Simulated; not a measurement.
# S6Tl4Sn2, PBE: a self-consistent calculation at fixed positions

Program: an electronic-structure code (development build), plane waves with its own PAW datasets. The cell is a crystal's, with a point defect. It was generated, and needn't be a real material.

## Input

Lengths are in Å, energies in eV and positions fractional. Keys for the starting density, mixing and convergence are left out.

```yaml
crystal:
  lattice:
    - [0.014209, 3.868416, 0.023927]
    - [11.425555, -1.89152, -0.056424]
    - [0.544576, -0.044022, -7.319522]
  atoms:
    - { symbol: S, position: [0.05592, 0.171422, 0.988452] }
    - { symbol: S, position: [0.934165, 0.837972, 0.010396] }
    - { symbol: S, position: [0.49098, 0.010598, 0.732641] }
    - { symbol: Tl, position: [0.524887, 0.986446, 0.249718] }
    - { symbol: Tl, position: [0.355223, 0.668885, 0.782468] }
    - { symbol: Tl, position: [0.634175, 0.323724, 0.196333] }
    - { symbol: Sn, position: [0.101962, 0.291339, 0.721043] }
    - { symbol: Sn, position: [0.847536, 0.703828, 0.279118] }
    - { symbol: S, position: [0.051165, 0.175054, 0.454765] }
    - { symbol: Tl, position: [0.900155, 0.821975, 0.545022] }
    - { symbol: S, position: [0.725243, 0.441389, 0.712666] }
    - { symbol: S, position: [0.30745, 0.569211, 0.292952] }
kpoints:
  mp_grid: { grid: [5, 2, 3], shift: [0.0, 0.5, 0.5] }
magnetization:
  spin_polarized: false
scf:
  occupations: { method: fermi_dirac }
  lower_state_search: "off"
hamiltonian:
  pseudopotentials: { kind: paw }
  xc: pbe
basis:
  ecutwfc: 420
```

## Result

- Free energy: -63236.3859 eV per cell, -5269.6988 eV per atom (its zero depends on the PAW datasets)
- Energy extrapolated to zero smearing: -63236.2735 eV per cell
- Valence electrons: 116
- k-points at the start of the run: 15
- Spin: not polarised

Electrons near each atom are the smooth valence density's integral over a sphere (radii in Å: S 1.32, Tl 1.40, Sn 1.40). The spheres may overlap, only waves up to 11 Å⁻¹ are summed, and the values aren't ionic charges.

| Atom | Electrons |
|---|---|
| S 1 | 5.27 |
| S 2 | 5.18 |
| S 3 | 4.86 |
| Tl 4 | 11.15 |
| Tl 5 | 11.17 |
| Tl 6 | 11.15 |
| Sn 7 | 12.30 |
| Sn 8 | 12.49 |
| S 9 | 5.16 |
| Tl 10 | 11.38 |
| S 11 | 5.23 |
| S 12 | 5.28 |

Long-wave Fourier components of the smooth valence density, as its integral over the cell times exp(-iG·r), in electrons:

| h k l | d, Å | Re | Im |
|---|---|---|---|
| 0 1 0 | 11.398 | 2.45 | 6.41 |
| 0 0 1 | 7.317 | -7.09 | -3.99 |
| 0 1 1 | 6.388 | 4.13 | -12.3 |
| 0 1 -1 | 5.950 | -7.05 | -1.09 |
| 0 2 0 | 5.699 | -24.0 | 4.35 |
| 0 2 1 | 4.677 | 0.30 | -7.86 |
| 0 2 -1 | 4.335 | 4.02 | 3.09 |
| 1 0 0 | 3.819 | 5.49 | 7.19 |
| 1 -1 0 | 3.808 | 5.91 | 1.77 |
| 0 3 0 | 3.799 | 21.0 | 2.83 |
| 0 0 2 | 3.659 | -32.1 | -4.91 |
| 0 1 2 | 3.565 | 4.25 | 0.64 |
| 0 3 1 | 3.485 | 4.79 | -4.68 |
| 1 1 0 | 3.459 | -7.32 | 2.70 |

This state isn't known to be the ground state.
